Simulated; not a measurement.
# LuCl4, B3LYP: a self-consistent calculation at fixed positions

Program: an electronic-structure code (development build), plane waves with its own PAW datasets. The system is an isolated atom, molecule or cluster in a periodic box.

## Input

Lengths are in Å, energies in eV and positions fractional. Keys for the starting density, mixing and convergence are left out.

```yaml
crystal:
  lattice:
    - [12.073541, 0.0, 0.0]
    - [0.0, 12.073541, 0.0]
    - [0.0, 0.0, 12.073541]
  atoms:
    - { symbol: Lu, position: [0.5, 0.5, 0.5] }
    - { symbol: Cl, position: [0.639228131, 0.639228131, 0.639228131] }
    - { symbol: Cl, position: [0.639228131, 0.360771869, 0.360771869] }
    - { symbol: Cl, position: [0.360771869, 0.639228131, 0.360771869] }
    - { symbol: Cl, position: [0.360771869, 0.360771869, 0.639228131] }
kpoints:
  mp_grid: { grid: [1, 1, 1], shift: [0, 0, 0] }
magnetization:
  spin_polarized: true
scf:
  occupations: { method: fermi_dirac, width: 0.021 }
hamiltonian:
  pseudopotentials: { kind: paw }
  xc: b3lyp
basis:
  ecutwfc: 420
```

## Result

- Free energy: -19088.8634 eV per cell, -3817.7727 eV per atom (its zero depends on the PAW datasets)
- Energy extrapolated to zero smearing: -19088.8634 eV per cell
- Valence electrons: 53
- k-points at the start of the run: 1
- Spin: collinear
- Total spin moment of the cell: about 1.0 μB

Electrons near each atom are the smooth valence density's integral over a sphere (radii in Å: Lu 1.40, Cl 1.28). The spheres may overlap, only waves up to 11 Å⁻¹ are summed, and the values aren't ionic charges. The spin moments are the program's own, from other spheres that don't overlap.

| Atom | Electrons | Spin moment, μB |
|---|---|---|
| Lu 1 | 22.37 | -0.02 |
| Cl 2 | 6.04 | 0.23 |
| Cl 3 | 6.04 | 0.23 |
| Cl 4 | 6.04 | 0.23 |
| Cl 5 | 6.04 | 0.23 |

Long-wave Fourier components of the smooth valence density, as its integral over the cell times exp(-iG·r), in electrons:

| h k l | d, Å | Re | Im |
|---|---|---|---|
| 0 0 1 | 12.073 | -41.1 | 0.00 |
| 0 1 0 | 12.073 | -41.1 | 0.00 |
| 1 0 0 | 12.073 | -41.1 | 0.00 |
| 0 1 1 | 8.537 | 33.6 | 0.00 |
| 0 1 -1 | 8.537 | 33.6 | 0.00 |
| 1 0 1 | 8.537 | 33.6 | 0.00 |
| 1 0 -1 | 8.537 | 33.6 | 0.00 |
| 1 1 0 | 8.537 | 33.7 | 0.00 |
| 1 -1 0 | 8.537 | 33.7 | 0.00 |
| 1 1 1 | 6.971 | -28.9 | -11.3 |
| 1 1 -1 | 6.971 | -28.9 | 11.3 |
| 1 -1 1 | 6.971 | -28.9 | 11.3 |
| 1 -1 -1 | 6.971 | -28.9 | -11.3 |
| 0 0 2 | 6.037 | 17.6 | 0.00 |

This state isn't known to be the ground state.
